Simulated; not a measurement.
# Cl4Ag2Ga2, r2SCAN: a self-consistent calculation at fixed positions

Program: an electronic-structure code (development build), plane waves with its own PAW datasets. The cell is a known structure type with other elements put in, at an estimated volume. It was generated, and needn't be a real material.

## Input

Lengths are in Å, energies in eV and positions fractional. Keys for the starting density, mixing and convergence are left out.

```yaml
crystal:
  lattice:
    - [3.672367, 0.0, 0.0]
    - [-1.836183, 3.180367, 0.0]
    - [0.0, 0.0, 14.988531]
  atoms:
    - { symbol: Cl, position: [0.3333, 0.6667, 0.0804] }
    - { symbol: Cl, position: [0.6666, 0.3333, 0.5804] }
    - { symbol: Cl, position: [0.3333, 0.6667, 0.4196] }
    - { symbol: Cl, position: [0.6667, 0.3334, 0.9196] }
    - { symbol: Ag, position: [0.3333, 0.6667, 0.25] }
    - { symbol: Ag, position: [0.6666, 0.3333, 0.75] }
    - { symbol: Ga, position: [0.0, 0.0, 0.0] }
    - { symbol: Ga, position: [0.0, 0.0, 0.5] }
kpoints:
  mp_grid: { grid: [6, 6, 2], shift: [0.0, 0.0, 0.5] }
magnetization:
  spin_polarized: false
scf:
  occupations: { method: fermi_dirac }
  lower_state_search: "off"
hamiltonian:
  pseudopotentials: { kind: paw }
  xc: r2scan
basis:
  ecutwfc: 500
```

## Result

- Free energy: -27122.6233 eV per cell, -3390.3279 eV per atom (its zero depends on the PAW datasets)
- Energy extrapolated to zero smearing: -27122.5204 eV per cell
- Valence electrons: 92
- k-points at the start of the run: 36
- Spin: not polarised

Electrons near each atom are the smooth valence density's integral over a sphere (radii in Å: Cl 1.28, Ag 1.40, Ga 1.40). The spheres may overlap, only waves up to 11 Å⁻¹ are summed, and the values aren't ionic charges.

| Atom | Electrons |
|---|---|
| Cl 1 | 6.36 |
| Cl 2 | 6.36 |
| Cl 3 | 6.36 |
| Cl 4 | 6.36 |
| Ag 5 | 17.88 |
| Ag 6 | 17.88 |
| Ga 7 | 12.16 |
| Ga 8 | 12.16 |

Long-wave Fourier components of the smooth valence density, as its integral over the cell times exp(-iG·r), in electrons:

| h k l | d, Å | Re | Im |
|---|---|---|---|
| 0 0 2 | 7.494 | 1.98 | 0.00 |
| 0 0 4 | 3.747 | 41.2 | 0.00 |
| 0 1 0 | 3.180 | -2.05 | 0.00 |
| 1 0 0 | 3.180 | -2.05 | -0.01 |
| 1 -1 0 | 3.180 | -2.06 | -0.01 |
| 0 1 1 | 3.111 | 28.6 | 0.00 |
| 0 1 -1 | 3.111 | -28.6 | 0.00 |
| 1 0 1 | 3.111 | -28.6 | -0.01 |
| 1 0 -1 | 3.111 | 28.6 | 0.01 |
| 1 -1 1 | 3.111 | 28.6 | 0.01 |
| 1 -1 -1 | 3.111 | -28.6 | -0.01 |
| 0 1 2 | 2.928 | 26.7 | 0.00 |
| 0 1 -2 | 2.928 | 26.7 | 0.00 |
| 1 0 2 | 2.928 | 26.7 | 0.00 |

This state isn't known to be the ground state.
